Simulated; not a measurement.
# Cd2Cr2O8, PBE: a self-consistent calculation at fixed positions

Program: an electronic-structure code (development build), plane waves with its own PAW datasets. The cell matches entry 1008084 of the Crystallography Open Database, at 0.990 times its volume per atom.

## Input

Lengths are in Å, energies in eV and positions fractional. Keys for the starting density, mixing and convergence are left out.

```yaml
crystal:
  lattice:
    - [2.82958162, 4.34703072, 0.0]
    - [2.82958162, -4.34703072, 0.0]
    - [0.0, 0.0, -6.90302299]
  atoms:
    - { symbol: Cd, position: [0.0, 0.0, 0.0] }
    - { symbol: Cd, position: [0.0, 0.0, 0.5] }
    - { symbol: Cr, position: [0.355, 0.645, 0.75] }
    - { symbol: Cr, position: [0.645, 0.355, 0.25] }
    - { symbol: O, position: [0.24, 0.76, 0.97] }
    - { symbol: O, position: [0.76, 0.24, 0.47] }
    - { symbol: O, position: [0.76, 0.24, 0.03] }
    - { symbol: O, position: [0.24, 0.76, 0.53] }
    - { symbol: O, position: [0.24, 0.28, 0.75] }
    - { symbol: O, position: [0.76, 0.72, 0.25] }
    - { symbol: O, position: [0.28, 0.24, 0.25] }
    - { symbol: O, position: [0.72, 0.76, 0.75] }
kpoints:
  mp_grid: { grid: [4, 4, 3], shift: [0.0, 0.0, 0.5] }
magnetization:
  spin_polarized: true
scf:
  occupations: { method: fermi_dirac }
hamiltonian:
  pseudopotentials: { kind: paw }
  xc: pbe
total_charge: 1
basis:
  ecutwfc: 420
```

## Result

- Free energy: -27805.9583 eV per cell, -2317.1632 eV per atom (its zero depends on the PAW datasets)
- Energy extrapolated to zero smearing: -27805.8749 eV per cell
- Valence electrons: 115
- k-points at the start of the run: 14
- Spin: collinear, with every site's spin moment under 0.01 μB

Electrons near each atom are the smooth valence density's integral over a sphere (radii in Å: Cd 1.40, Cr 1.40, O 0.95). The spheres may overlap, only waves up to 11 Å⁻¹ are summed, and the values aren't ionic charges.

| Atom | Electrons |
|---|---|
| Cd 1 | 18.79 |
| Cd 2 | 18.79 |
| Cr 3 | 14.94 |
| Cr 4 | 14.94 |
| O 5 | 5.49 |
| O 6 | 5.49 |
| O 7 | 5.49 |
| O 8 | 5.49 |
| O 9 | 5.58 |
| O 10 | 5.58 |
| O 11 | 5.58 |
| O 12 | 5.58 |

Long-wave Fourier components of the smooth valence density, as its integral over the cell times exp(-iG·r), in electrons:

| h k l | d, Å | Re | Im |
|---|---|---|---|
| 0 1 0 | 4.743 | 19.2 | 0.00 |
| 1 0 0 | 4.743 | 19.2 | 0.00 |
| 1 -1 0 | 4.347 | 26.1 | 0.00 |
| 0 1 1 | 3.909 | -20.4 | 0.00 |
| 0 1 -1 | 3.909 | 20.4 | 0.00 |
| 1 0 1 | 3.909 | 20.4 | 0.00 |
| 1 0 -1 | 3.909 | -20.4 | 0.00 |
| 1 -1 1 | 3.678 | -24.1 | 0.00 |
| 1 -1 -1 | 3.678 | 24.1 | 0.00 |
| 0 0 2 | 3.451 | 7.81 | 0.00 |
| 1 1 0 | 2.830 | 43.3 | 0.00 |
| 0 1 2 | 2.791 | 38.3 | 0.00 |
| 0 1 -2 | 2.791 | 38.3 | 0.00 |
| 1 0 2 | 2.791 | 38.3 | 0.00 |

This state isn't known to be the ground state.
